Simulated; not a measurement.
# Si6Os6La3Ga10As10, r2SCAN: a self-consistent calculation at fixed positions

Program: an electronic-structure code (development build), plane waves with its own PAW datasets. The cell is a stack of two films. It was generated, and needn't be a real material.

## Input

Lengths are in Å, energies in eV and positions fractional. Keys for the starting density, mixing and convergence are left out.

```yaml
crystal:
  lattice:
    - [4.200723, 0.034115, -0.044737]
    - [-0.034115, -4.048148, 0.020029]
    - [-0.470076, -0.210454, 43.933041]
  atoms:
    - { symbol: Si, position: [0.565374, 0.008734, 0.106578] }
    - { symbol: Si, position: [0.086583, 0.512658, 0.225563] }
    - { symbol: Si, position: [0.58668, 0.004221, 0.350033] }
    - { symbol: Si, position: [0.593903, 0.999038, 0.045463] }
    - { symbol: Si, position: [0.104542, 0.504343, 0.16585] }
    - { symbol: Si, position: [0.605588, 0.001038, 0.287099] }
    - { symbol: Os, position: [0.088175, 0.004153, 0.014514] }
    - { symbol: Os, position: [0.590865, 0.510399, 0.136609] }
    - { symbol: Os, position: [0.082611, 0.998256, 0.257426] }
    - { symbol: Os, position: [0.584459, 0.490044, 0.014445] }
    - { symbol: Os, position: [0.08669, 0.008126, 0.136222] }
    - { symbol: Os, position: [0.588243, 0.501606, 0.257272] }
    - { symbol: La, position: [0.100453, 0.509849, 0.077127] }
    - { symbol: La, position: [0.592735, 0.008569, 0.196759] }
    - { symbol: La, position: [0.091022, 0.506334, 0.320067] }
    - { symbol: Ga, position: [0.463084, 0.575105, 0.389265] }
    - { symbol: Ga, position: [0.968188, 0.075291, 0.452232] }
    - { symbol: Ga, position: [0.470472, 0.54537, 0.514841] }
    - { symbol: Ga, position: [0.959037, 0.056277, 0.57713] }
    - { symbol: Ga, position: [0.469557, 0.553192, 0.638663] }
    - { symbol: Ga, position: [0.967947, 0.073447, 0.702068] }
    - { symbol: Ga, position: [0.461208, 0.570422, 0.764817] }
    - { symbol: Ga, position: [0.953215, 0.073412, 0.827946] }
    - { symbol: Ga, position: [0.448114, 0.567496, 0.889504] }
    - { symbol: Ga, position: [0.96073, 0.071766, 0.952409] }
    - { symbol: As, position: [0.944374, 0.576273, 0.420853] }
    - { symbol: As, position: [0.467332, 0.057148, 0.483732] }
    - { symbol: As, position: [0.959206, 0.575528, 0.546155] }
    - { symbol: As, position: [0.454638, 0.070264, 0.608776] }
    - { symbol: As, position: [0.95575, 0.569019, 0.671749] }
    - { symbol: As, position: [0.452537, 0.05894, 0.73417] }
    - { symbol: As, position: [0.966098, 0.556608, 0.797489] }
    - { symbol: As, position: [0.475063, 0.052869, 0.857481] }
    - { symbol: As, position: [0.971355, 0.548714, 0.920458] }
    - { symbol: As, position: [0.467531, 0.067989, 0.982977] }
kpoints:
  mp_grid: { grid: [4, 5, 1], shift: [0.5, 0.5, 0.0] }
magnetization:
  spin_polarized: false
scf:
  occupations: { method: fermi_dirac }
  lower_state_search: "off"
hamiltonian:
  pseudopotentials: { kind: paw }
  xc: r2scan
basis:
  ecutwfc: 500
```

## Result

- Free energy: -177575.2201 eV per cell, -5073.5777 eV per atom (its zero depends on the PAW datasets)
- Energy extrapolated to zero smearing: -177575.0144 eV per cell
- Valence electrons: 433
- k-points at the start of the run: 10
- Spin: not polarised

Electrons near each atom are the smooth valence density's integral over a sphere (radii in Å: Si 1.40, Os 1.40, La 1.40, Ga 1.40, As 1.40). The spheres may overlap, only waves up to 11 Å⁻¹ are summed, and the values aren't ionic charges.

| Atom | Electrons |
|---|---|
| Si 1 | 3.93 |
| Si 2 | 3.80 |
| Si 3 | 3.19 |
| Si 4 | 3.83 |
| Si 5 | 3.95 |
| Si 6 | 3.85 |
| Os 7 | 15.11 |
| Os 8 | 15.08 |
| Os 9 | 14.99 |
| Os 10 | 15.06 |
| Os 11 | 15.06 |
| Os 12 | 14.99 |
| La 13 | 8.22 |
| La 14 | 8.24 |
| La 15 | 8.18 |
| Ga 16 | 11.95 |
| Ga 17 | 12.08 |
| Ga 18 | 12.09 |
| Ga 19 | 12.10 |
| Ga 20 | 12.10 |
| Ga 21 | 12.10 |
| Ga 22 | 12.09 |
| Ga 23 | 12.16 |
| Ga 24 | 12.08 |
| Ga 25 | 12.14 |
| As 26 | 14.19 |
| As 27 | 14.22 |
| As 28 | 14.23 |
| As 29 | 14.25 |
| As 30 | 14.21 |
| As 31 | 14.23 |
| As 32 | 14.22 |
| As 33 | 14.23 |
| As 34 | 14.21 |
| As 35 | 15.01 |

Long-wave Fourier components of the smooth valence density, as its integral over the cell times exp(-iG·r), in electrons:

| h k l | d, Å | Re | Im |
|---|---|---|---|
| 0 0 1 | 43.924 | 16.1 | 19.5 |
| 0 0 2 | 21.962 | 15.2 | -10.5 |
| 0 0 3 | 14.641 | -5.32 | 9.68 |
| 0 0 4 | 10.981 | 24.2 | 12.1 |
| 0 0 5 | 8.785 | 10.7 | -11.1 |
| 0 0 6 | 7.321 | 2.15 | 22.8 |
| 0 0 7 | 6.275 | 50.2 | 21.4 |
| 0 0 8 | 5.490 | 47.1 | -28.4 |
| 0 0 9 | 4.880 | 6.82 | -37.9 |
| 0 0 10 | 4.392 | -8.88 | -19.9 |
| 1 0 0 | 4.200 | 1.31 | 0.39 |
| 1 0 -1 | 4.189 | -1.72 | -3.99 |
| 1 0 1 | 4.172 | -0.91 | -2.68 |
| 1 0 -2 | 4.141 | 3.36 | -4.26 |

This state isn't known to be the ground state.
